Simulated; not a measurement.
# Ge4O8, a composed functional: a self-consistent calculation at fixed positions

Program: an electronic-structure code (development build), plane waves with its own PAW datasets. The cell is a slab in vacuum. It was generated, and needn't be a real material.

## Input

Lengths are in Å, energies in eV and positions fractional. Keys for the starting density, mixing and convergence are left out.

```yaml
crystal:
  lattice:
    - [4.515022, 0.0, 0.0]
    - [0.008318, -5.059814, 0.0]
    - [0.0, 0.0, 20.23248569]
  atoms:
    - { symbol: Ge, position: [0.243984, 0.155447, 0.52198034] }
    - { symbol: Ge, position: [0.72599, 0.331722, 0.42414705] }
    - { symbol: Ge, position: [0.753825, 0.84405, 0.51622639] }
    - { symbol: Ge, position: [0.235278, 0.660006, 0.42011645] }
    - { symbol: O, position: [0.415453, 0.884244, 0.56155439] }
    - { symbol: O, position: [0.909484, 0.596788, 0.57528362] }
    - { symbol: O, position: [0.603948, 0.611017, 0.46671739] }
    - { symbol: O, position: [0.091592, 0.884074, 0.47838566] }
    - { symbol: O, position: [0.60911, 0.088785, 0.48127837] }
    - { symbol: O, position: [0.097337, 0.366304, 0.4625011] }
    - { symbol: O, position: [0.401508, 0.402485, 0.57988355] }
    - { symbol: O, position: [0.914755, 0.081884, 0.56212372] }
kpoints:
  mp_grid: { grid: [4, 4, 1], shift: [0.0, 0.0, 0.0] }
magnetization:
  spin_polarized: false
scf:
  occupations: { method: fermi_dirac }
  lower_state_search: "off"
hamiltonian:
  pseudopotentials: { kind: paw }
  xc:
    exchange: { pbe: { weight: 1.0, kappa: 0.742, mu: 0.2066 } }
    correlation: pbe
efield:
  axis: 3
  dipole_correction: true
basis:
  ecutwfc: 420
```

## Result

- Free energy: -21662.5189 eV per cell, -1805.2099 eV per atom (its zero depends on the PAW datasets)
- Energy extrapolated to zero smearing: -21662.3736 eV per cell
- Valence electrons: 104
- k-points at the start of the run: 10
- Spin: not polarised

Electrons near each atom are the smooth valence density's integral over a sphere (radii in Å: Ge 1.40, O 0.95). The spheres may overlap, only waves up to 11 Å⁻¹ are summed, and the values aren't ionic charges.

| Atom | Electrons |
|---|---|
| Ge 1 | 15.99 |
| Ge 2 | 14.28 |
| Ge 3 | 17.49 |
| Ge 4 | 13.94 |
| O 5 | 5.73 |
| O 6 | 5.32 |
| O 7 | 6.01 |
| O 8 | 6.07 |
| O 9 | 6.15 |
| O 10 | 5.95 |
| O 11 | 5.32 |
| O 12 | 5.85 |

Long-wave Fourier components of the smooth valence density, as its integral over the cell times exp(-iG·r), in electrons:

| h k l | d, Å | Re | Im |
|---|---|---|---|
| 0 0 1 | 20.233 | -96.8 | -3.60 |
| 0 0 2 | 10.116 | 77.4 | 5.77 |
| 0 0 3 | 6.744 | -51.0 | -5.80 |
| 0 1 0 | 5.060 | 1.80 | 0.82 |
| 0 0 4 | 5.058 | 24.2 | 3.90 |
| 0 1 1 | 4.909 | -3.55 | 6.33 |
| 0 1 -1 | 4.909 | -3.73 | -7.89 |
| 0 1 2 | 4.525 | 8.44 | -12.2 |
| 0 1 -2 | 4.525 | 8.52 | 13.6 |
| 1 0 0 | 4.515 | 0.65 | 0.39 |
| 1 0 1 | 4.407 | -0.49 | -0.56 |
| 1 0 -1 | 4.407 | -0.91 | -0.75 |
| 1 0 2 | 4.123 | 0.29 | 1.14 |
| 1 0 -2 | 4.123 | 1.36 | 1.55 |

This state isn't known to be the ground state.
